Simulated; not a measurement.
# Hf2B4Ir2Y2, r2SCAN: a self-consistent calculation at fixed positions

Program: an electronic-structure code (development build), plane waves with its own PAW datasets. The cell is a stack of two films. It was generated, and needn't be a real material.

## Input

Lengths are in Å, energies in eV and positions fractional. Keys for the starting density, mixing and convergence are left out.

```yaml
crystal:
  lattice:
    - [3.549058, 0.013436, 0.013332]
    - [0.012772, 3.332069, 0.013228]
    - [0.050255, 0.052457, 13.278218]
  atoms:
    - { symbol: Hf, position: [0.043876, 0.197104, 0.038311] }
    - { symbol: Hf, position: [0.086826, 0.631914, 0.241252] }
    - { symbol: B, position: [0.429914, 0.164946, 0.161877] }
    - { symbol: B, position: [0.584143, 0.720566, 0.39071] }
    - { symbol: B, position: [0.563385, 0.624616, 0.106372] }
    - { symbol: B, position: [0.528639, 0.21167, 0.301927] }
    - { symbol: Ir, position: [0.483153, 0.854888, 0.656199] }
    - { symbol: Ir, position: [0.410105, 0.772946, 0.903214] }
    - { symbol: "Y", position: [0.910888, 0.307882, 0.510138] }
    - { symbol: "Y", position: [0.918912, 0.331076, 0.775211] }
kpoints:
  mp_grid: { grid: [5, 5, 2], shift: [0.0, 0.0, 0.0] }
magnetization:
  spin_polarized: false
scf:
  occupations: { method: gaussian, width: 0.029 }
  lower_state_search: "off"
hamiltonian:
  pseudopotentials: { kind: paw }
  xc: r2scan
basis:
  ecutwfc: 500
```

## Result

- Free energy: -63713.2835 eV per cell, -6371.3283 eV per atom (its zero depends on the PAW datasets)
- Energy extrapolated to zero smearing: -63713.2817 eV per cell
- Valence electrons: 120
- k-points at the start of the run: 26
- Spin: not polarised

Electrons near each atom are the smooth valence density's integral over a sphere (radii in Å: Hf 1.40, B 1.15, Ir 1.40, Y 1.40). The spheres may overlap, only waves up to 11 Å⁻¹ are summed, and the values aren't ionic charges.

| Atom | Electrons |
|---|---|
| Hf 1 | 24.18 |
| Hf 2 | 24.25 |
| B 3 | 3.32 |
| B 4 | 2.62 |
| B 5 | 2.99 |
| B 6 | 2.88 |
| Ir 7 | 15.96 |
| Ir 8 | 15.95 |
| Y 9 | 8.92 |
| Y 10 | 9.07 |

Long-wave Fourier components of the smooth valence density, as its integral over the cell times exp(-iG·r), in electrons:

| h k l | d, Å | Re | Im |
|---|---|---|---|
| 0 0 1 | 13.278 | 22.2 | -5.96 |
| 0 0 2 | 6.639 | -4.84 | -12.3 |
| 0 0 3 | 4.426 | 11.1 | 14.2 |
| 1 0 0 | 3.549 | 18.0 | -15.2 |
| 1 0 1 | 3.435 | 3.20 | -38.4 |
| 1 0 -1 | 3.422 | 21.5 | 11.6 |
| 0 1 0 | 3.332 | -3.39 | 4.85 |
| 0 0 4 | 3.319 | 19.3 | -1.53 |
| 0 1 1 | 3.238 | 4.40 | 6.17 |
| 0 1 -1 | 3.226 | 3.41 | -22.3 |
| 1 0 2 | 3.140 | 1.73 | -2.74 |
| 1 0 -2 | 3.120 | 2.56 | 11.2 |
| 0 1 2 | 2.987 | 6.50 | -31.0 |
| 0 1 -2 | 2.969 | 22.5 | -19.1 |

This state isn't known to be the ground state.
